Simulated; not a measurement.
# Rb3Au3Sb2, r2SCAN: a self-consistent calculation at fixed positions

Program: an electronic-structure code (development build), plane waves with its own PAW datasets. The cell is strained, with displaced atoms. It was generated, and needn't be a real material.

## Input

Lengths are in Å, energies in eV and positions fractional. Keys for the starting density, mixing and convergence are left out.

```yaml
crystal:
  lattice:
    - [3.271691, 5.746344, -0.026521]
    - [-3.350607, 5.791906, -0.023688]
    - [-3.327481, 1.91329, 7.429688]
  atoms:
    - { symbol: Rb, position: [0.467042, 0.04438, 0.50986] }
    - { symbol: Rb, position: [0.083463, 0.807179, 0.261936] }
    - { symbol: Rb, position: [0.850811, 0.197401, 0.735866] }
    - { symbol: Au, position: [0.454414, 0.520563, 0.039339] }
    - { symbol: Au, position: [0.951521, 0.500638, 0.993096] }
    - { symbol: Au, position: [0.550269, 0.00323, 0.045445] }
    - { symbol: Sb, position: [0.278182, 0.547709, 0.734625] }
    - { symbol: Sb, position: [0.770839, 0.506364, 0.259921] }
kpoints:
  mp_grid: { grid: [3, 4, 3], shift: [0.5, 0.0, 0.5] }
magnetization:
  spin_polarized: false
scf:
  occupations: { method: fermi_dirac }
  lower_state_search: "off"
hamiltonian:
  pseudopotentials: { kind: paw }
  xc: r2scan
basis:
  ecutwfc: 500
```

## Result

- Free energy: -62325.8902 eV per cell, -7790.7363 eV per atom (its zero depends on the PAW datasets)
- Energy extrapolated to zero smearing: -62325.8900 eV per cell
- Valence electrons: 114
- k-points at the start of the run: 19
- Spin: not polarised

Electrons near each atom are the smooth valence density's integral over a sphere (radii in Å: Rb 1.40, Au 1.40, Sb 1.40). The spheres may overlap, only waves up to 11 Å⁻¹ are summed, and the values aren't ionic charges.

| Atom | Electrons |
|---|---|
| Rb 1 | 7.44 |
| Rb 2 | 7.47 |
| Rb 3 | 7.48 |
| Au 4 | 17.81 |
| Au 5 | 17.80 |
| Au 6 | 17.80 |
| Sb 7 | 13.11 |
| Sb 8 | 13.26 |

Long-wave Fourier components of the smooth valence density, as its integral over the cell times exp(-iG·r), in electrons:

| h k l | d, Å | Re | Im |
|---|---|---|---|
| 0 0 1 | 7.436 | 40.3 | -7.97 |
| 1 1 0 | 5.597 | -6.26 | 4.74 |
| 0 1 1 | 5.588 | -11.2 | 2.79 |
| 1 0 0 | 5.524 | -12.9 | 6.09 |
| 0 1 0 | 5.138 | -29.3 | 4.09 |
| 1 1 1 | 5.106 | -23.9 | 10.1 |
| 1 0 -1 | 5.093 | -24.4 | 3.92 |
| 1 1 -1 | 4.027 | 4.52 | -5.56 |
| 0 1 2 | 4.005 | 7.22 | -5.90 |
| 1 0 1 | 3.979 | 6.41 | 8.63 |
| 0 0 2 | 3.718 | 11.6 | -14.4 |
| 0 1 -1 | 3.537 | -23.9 | 3.10 |
| 1 0 -2 | 3.524 | -18.5 | -13.7 |
| 1 1 2 | 3.514 | -21.7 | -0.03 |

This state isn't known to be the ground state.
